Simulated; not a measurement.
# YRuFe2Ga4, r2SCAN: a self-consistent calculation at fixed positions

Program: an electronic-structure code (development build), plane waves with its own PAW datasets. The cell is a stack of two films. It was generated, and needn't be a real material.

## Input

Lengths are in Å, energies in eV and positions fractional. Keys for the starting density, mixing and convergence are left out.

```yaml
crystal:
  lattice:
    - [4.247912, -0.016486, -0.039823]
    - [0.013665, -3.59064, -0.031107]
    - [-0.094361, 0.088927, 10.284893]
  atoms:
    - { symbol: "Y", position: [0.832609, 0.366386, 0.081735] }
    - { symbol: Ru, position: [0.343247, 0.891488, 0.222046], spin: 2.0 }
    - { symbol: Fe, position: [0.472658, 0.906997, 0.89714], spin: 4.0 }
    - { symbol: Fe, position: [0.204941, 0.376185, 0.551197], spin: 4.0 }
    - { symbol: Ga, position: [0.938478, 0.901895, 0.778027] }
    - { symbol: Ga, position: [0.962759, 0.931701, 0.378315] }
    - { symbol: Ga, position: [0.69477, 0.36711, 0.451313] }
    - { symbol: Ga, position: [0.73379, 0.453568, 0.703751] }
kpoints:
  mp_grid: { grid: [4, 5, 2], shift: [0.0, 0.5, 0.0] }
magnetization:
  spin_polarized: true
scf:
  occupations: { method: fermi_dirac, width: 0.0415 }
hamiltonian:
  pseudopotentials: { kind: paw }
  xc: r2scan
basis:
  ecutwfc: 500
```

## Result

- Free energy: -33876.9769 eV per cell, -4234.6221 eV per atom (its zero depends on the PAW datasets)
- Energy extrapolated to zero smearing: -33876.9660 eV per cell
- Valence electrons: 111
- k-points at the start of the run: 22
- Spin: collinear
- Total spin moment of the cell: about 5.8 μB

Electrons near each atom are the smooth valence density's integral over a sphere (radii in Å: Y 1.40, Ru 1.40, Fe 1.40, Ga 1.40). The spheres may overlap, only waves up to 11 Å⁻¹ are summed, and the values aren't ionic charges. The spin moments are the program's own, from other spheres that don't overlap.

| Atom | Electrons | Spin moment, μB |
|---|---|---|
| Y 1 | 8.74 | -0.11 |
| Ru 2 | 14.97 | 0.41 |
| Fe 3 | 15.27 | 2.88 |
| Fe 4 | 15.44 | 2.83 |
| Ga 5 | 12.73 | -0.02 |
| Ga 6 | 12.63 | -0.01 |
| Ga 7 | 12.61 | -0.02 |
| Ga 8 | 12.67 | -0.02 |

Long-wave Fourier components of the smooth valence density, as its integral over the cell times exp(-iG·r), in electrons:

| h k l | d, Å | Re | Im |
|---|---|---|---|
| 0 0 1 | 10.282 | -13.2 | 6.03 |
| 0 0 2 | 5.141 | -3.60 | 8.91 |
| 1 0 0 | 4.247 | 2.84 | 7.94 |
| 1 0 -1 | 3.951 | -2.97 | -0.62 |
| 1 0 1 | 3.900 | -24.5 | 0.88 |
| 0 1 0 | 3.590 | 7.06 | 0.19 |
| 0 0 3 | 3.428 | -13.6 | -5.03 |
| 0 1 -1 | 3.408 | 17.4 | 24.8 |
| 0 1 1 | 3.372 | 19.1 | 8.39 |
| 1 0 -2 | 3.304 | 3.62 | -0.03 |
| 1 0 2 | 3.245 | -10.6 | -5.54 |
| 0 1 -2 | 2.968 | -1.83 | -46.7 |
| 0 1 2 | 2.920 | -31.6 | 5.91 |
| 1 1 0 | 2.752 | 7.82 | -14.0 |

This state isn't known to be the ground state.
